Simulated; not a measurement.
# SZn, a composed functional: a self-consistent calculation at fixed positions

Program: an electronic-structure code (development build), plane waves with its own PAW datasets. The cell is a known structure type with other elements put in, at an estimated volume. It was generated, and needn't be a real material.

## Input

Lengths are in Å, energies in eV and positions fractional. Keys for the starting density, mixing and convergence are left out.

```yaml
crystal:
  lattice:
    - [0.0, 2.706546, 2.706546]
    - [2.706546, 0.0, 2.706546]
    - [2.706546, 2.706546, 0.0]
  atoms:
    - { symbol: S, position: [0.0, 0.0, 0.0] }
    - { symbol: Zn, position: [0.25, 0.25, 0.25] }
kpoints:
  mp_grid: { grid: [4, 4, 4], shift: [0, 0, 0] }
magnetization:
  spin_polarized: false
scf:
  occupations: { method: fermi_dirac }
hamiltonian:
  pseudopotentials: { kind: paw }
  xc:
    exchange: pbe
    correlation: pbe
    exx: { coeff: 0.211, omega: 0.274 }
basis:
  ecutwfc: 420
```

## Result

The hybrid ran on the mesh above. Its free energy and density were then corrected to a 6×6×6 mesh, by adding the change that a PBE run showed between the two meshes.

- Free energy: -4223.2616 eV per cell, -2111.6308 eV per atom (its zero depends on the PAW datasets)
- Valence electrons: 18
- k-points at the start of the run: 8
- Spin: not polarised

Electrons near each atom are the smooth valence density's integral over a sphere (radii in Å: S 1.32, Zn 1.40). The spheres may overlap, only waves up to 11 Å⁻¹ are summed, and the values aren't ionic charges.

| Atom | Electrons |
|---|---|
| S 1 | 5.48 |
| Zn 2 | 11.43 |

Long-wave Fourier components of the smooth valence density, as its integral over the cell times exp(-iG·r), in electrons:

| h k l | d, Å | Re | Im |
|---|---|---|---|
| 0 0 1 | 3.125 | 2.86 | -8.59 |
| 0 1 0 | 3.125 | 2.86 | -8.59 |
| 1 0 0 | 3.125 | 2.86 | -8.59 |
| 1 1 1 | 3.125 | 2.86 | 8.59 |
| 0 1 1 | 2.707 | -5.80 | 0.00 |
| 1 0 1 | 2.707 | -5.80 | 0.00 |
| 1 1 0 | 2.707 | -5.80 | 0.00 |
| 0 1 -1 | 1.914 | 6.83 | 0.00 |
| 1 0 -1 | 1.914 | 6.83 | 0.00 |
| 1 1 2 | 1.914 | 6.83 | 0.00 |
| 1 2 1 | 1.914 | 6.83 | 0.00 |
| 1 -1 0 | 1.914 | 6.83 | 0.00 |
| 2 1 1 | 1.914 | 6.83 | 0.00 |
| 0 1 2 | 1.632 | 0.11 | 5.33 |

This state isn't known to be the ground state.
